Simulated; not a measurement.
# CoSnAg2S4, r2SCAN: a self-consistent calculation at fixed positions

Program: an electronic-structure code (development build), plane waves with its own PAW datasets. The cell is a known structure type with other elements put in, at an estimated volume. It was generated, and needn't be a real material.

## Input

Lengths are in Å, energies in eV and positions fractional. Keys for the starting density, mixing and convergence are left out.

```yaml
crystal:
  lattice:
    - [0.0, 5.78923257, 0.0]
    - [5.78923257, 0.0, 0.0]
    - [2.89461628, 2.89461628, -5.52700192]
  atoms:
    - { symbol: Co, position: [0.0, 0.0, 0.0] }
    - { symbol: Sn, position: [0.5, 0.5, 0.0] }
    - { symbol: Ag, position: [0.25, 0.75, 0.5] }
    - { symbol: Ag, position: [0.75, 0.25, 0.5] }
    - { symbol: S, position: [0.377, 0.377, 0.736] }
    - { symbol: S, position: [0.623, 0.113, 0.264] }
    - { symbol: S, position: [0.887, 0.887, 0.736] }
    - { symbol: S, position: [0.113, 0.623, 0.264] }
kpoints:
  mp_grid: { grid: [4, 4, 3], shift: [0.0, 0.0, 0.5] }
magnetization:
  spin_polarized: false
scf:
  occupations: { method: fermi_dirac, width: 0.1237 }
  lower_state_search: "off"
hamiltonian:
  pseudopotentials: { kind: paw }
  xc: r2scan
basis:
  ecutwfc: 500
```

## Result

- Free energy: -30001.5386 eV per cell, -3750.1923 eV per atom (its zero depends on the PAW datasets)
- Energy extrapolated to zero smearing: -30001.3345 eV per cell
- Valence electrons: 93
- k-points at the start of the run: 17
- Spin: not polarised

Electrons near each atom are the smooth valence density's integral over a sphere (radii in Å: Co 1.39, Sn 1.40, Ag 1.40, S 1.32). The spheres may overlap, only waves up to 11 Å⁻¹ are summed, and the values aren't ionic charges.

| Atom | Electrons |
|---|---|
| Co 1 | 16.13 |
| Sn 2 | 12.13 |
| Ag 3 | 18.23 |
| Ag 4 | 18.23 |
| S 5 | 5.36 |
| S 6 | 5.36 |
| S 7 | 5.36 |
| S 8 | 5.36 |

Long-wave Fourier components of the smooth valence density, as its integral over the cell times exp(-iG·r), in electrons:

| h k l | d, Å | Re | Im |
|---|---|---|---|
| 0 0 1 | 5.527 | -8.11 | 0.00 |
| 0 1 0 | 5.128 | 4.36 | 0.00 |
| 0 1 1 | 5.128 | 4.36 | 0.00 |
| 1 0 0 | 5.128 | 4.36 | 0.00 |
| 1 0 1 | 5.128 | 4.36 | 0.00 |
| 1 1 1 | 4.094 | -5.98 | 0.00 |
| 1 -1 0 | 4.094 | -5.98 | 0.00 |
| 1 1 0 | 3.290 | 48.6 | 12.0 |
| 1 1 2 | 3.290 | 48.6 | -12.0 |
| 1 -1 1 | 3.290 | 48.6 | 12.0 |
| 1 -1 -1 | 3.290 | 48.6 | -12.0 |
| 0 1 2 | 3.108 | 4.21 | 0.00 |
| 0 1 -1 | 3.108 | 4.21 | 0.00 |
| 1 0 2 | 3.108 | 4.21 | 0.00 |

This state isn't known to be the ground state.
